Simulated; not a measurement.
# BRu, r2SCAN: a self-consistent calculation at fixed positions

Program: an electronic-structure code (development build), plane waves with its own PAW datasets. The cell is a known structure type with other elements put in, at an estimated volume. It was generated, and needn't be a real material.

## Input

Lengths are in Å, energies in eV and positions fractional. Keys for the starting density, mixing and convergence are left out.

```yaml
crystal:
  lattice:
    - [0.0, 1.995037, 1.995037]
    - [1.995037, 0.0, 1.995037]
    - [1.995037, 1.995037, 0.0]
  atoms:
    - { symbol: B, position: [0.0, 0.0, 0.0] }
    - { symbol: Ru, position: [0.25, 0.25, 0.25] }
kpoints:
  mp_grid: { grid: [8, 8, 8], shift: [0.0, 0.0, 0.0] }
magnetization:
  spin_polarized: false
scf:
  occupations: { method: fermi_dirac }
  lower_state_search: "off"
hamiltonian:
  pseudopotentials: { kind: paw }
  xc: r2scan
basis:
  ecutwfc: 500
```

## Result

- Free energy: -6041.6696 eV per cell, -3020.8348 eV per atom (its zero depends on the PAW datasets)
- Energy extrapolated to zero smearing: -6041.6504 eV per cell
- Valence electrons: 19
- k-points at the start of the run: 29
- Spin: not polarised

Electrons near each atom are the smooth valence density's integral over a sphere (radii in Å: B 1.15, Ru 1.40). The spheres may overlap, only waves up to 11 Å⁻¹ are summed, and the values aren't ionic charges.

| Atom | Electrons |
|---|---|
| B 1 | 5.85 |
| Ru 2 | 17.27 |

Long-wave Fourier components of the smooth valence density, as the integral over the cell of the density times exp(-iG·r), in electrons:

| h k l | d, Å | Re | Im |
|---|---|---|---|
| 0 0 1 | 2.304 | 0.98 | -7.25 |
| 0 1 0 | 2.304 | 0.98 | -7.25 |
| 1 0 0 | 2.304 | 0.98 | -7.25 |
| 1 1 1 | 2.304 | 0.98 | 7.25 |
| 0 1 1 | 1.995 | -5.22 | 0.00 |
| 1 0 1 | 1.995 | -5.22 | 0.00 |
| 1 1 0 | 1.995 | -5.22 | 0.00 |
| 0 1 -1 | 1.411 | 2.62 | 0.00 |
| 1 0 -1 | 1.411 | 2.62 | 0.00 |
| 1 1 2 | 1.411 | 2.62 | 0.00 |
| 1 -1 0 | 1.411 | 2.62 | 0.00 |
| 1 2 1 | 1.411 | 2.62 | 0.00 |
| 2 1 1 | 1.411 | 2.62 | 0.00 |
| 0 1 2 | 1.203 | -0.09 | 1.38 |

This state isn't known to be the ground state.
